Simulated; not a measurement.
# IrAs, PBE +U with spin-orbit coupling: a self-consistent calculation at fixed positions

Program: an electronic-structure code (development build), plane waves with its own PAW datasets. The cell is a known structure type with other elements put in, at an estimated volume. It was generated, and needn't be a real material.

## Input

Lengths are in Å, energies in eV and positions fractional. Keys for the starting density, mixing and convergence are left out.

```yaml
crystal:
  lattice:
    - [0.0, 2.90418115, 2.90418115]
    - [2.90418115, 0.0, 2.90418115]
    - [2.90418115, 2.90418115, 0.0]
  atoms:
    - { symbol: Ir, position: [0.0, 0.0, 0.0] }
    - { symbol: As, position: [0.25, 0.25, 0.25] }
kpoints:
  mp_grid: { grid: [5, 5, 5], shift: [0.0, 0.0, 0.0] }
magnetization:
  noncollinear: true
  spin_orbit: true
scf:
  occupations: { method: fermi_dirac, width: 0.0537 }
hamiltonian:
  pseudopotentials: { kind: paw_fr }
  xc: pbe
  hubbard:
    projectors: all-electron-ortho-atomic
    sites: [{ species: Ir, l: d, u_eff: 1.14 }]
basis:
  ecutwfc: 420
```

## Result

- Free energy: -16822.1388 eV per cell, -8411.0694 eV per atom (its zero depends on the PAW datasets)
- Energy extrapolated to zero smearing: -16822.1354 eV per cell
- Valence electrons: 32
- k-points at the start of the run: 10
- Spin: spinor wavefunctions, with every site's spin moment under 0.01 μB

Electrons near each atom are the smooth valence density's integral over a sphere (radii in Å: Ir 1.40, As 1.40). The spheres may overlap, only waves up to 11 Å⁻¹ are summed, and the values aren't ionic charges.

| Atom | Electrons |
|---|---|
| Ir 1 | 15.84 |
| As 2 | 14.12 |

Eigenvalues of the Hubbard occupation matrices (spin and orbital together):

- Ir 1 5d: 0.69 0.69 0.75 0.75 0.75 0.75 0.92 0.92 0.92 0.92

Long-wave Fourier components of the smooth valence density, as its integral over the cell times exp(-iG·r), in electrons:

| h k l | d, Å | Re | Im |
|---|---|---|---|
| 0 0 1 | 3.353 | 11.0 | -10.7 |
| 0 1 0 | 3.353 | 11.0 | -10.7 |
| 1 0 0 | 3.353 | 11.0 | -10.7 |
| 1 1 1 | 3.353 | 11.0 | 10.7 |
| 0 1 1 | 2.904 | -0.15 | 0.00 |
| 1 0 1 | 2.904 | -0.15 | 0.00 |
| 1 1 0 | 2.904 | -0.15 | 0.00 |
| 0 1 -1 | 2.054 | 13.3 | 0.00 |
| 1 0 -1 | 2.054 | 13.3 | 0.00 |
| 1 1 2 | 2.054 | 13.3 | 0.00 |
| 1 -1 0 | 2.054 | 13.3 | 0.00 |
| 1 2 1 | 2.054 | 13.3 | 0.00 |
| 2 1 1 | 2.054 | 13.3 | 0.00 |
| 0 1 2 | 1.751 | 4.32 | 6.12 |

This state isn't known to be the ground state.
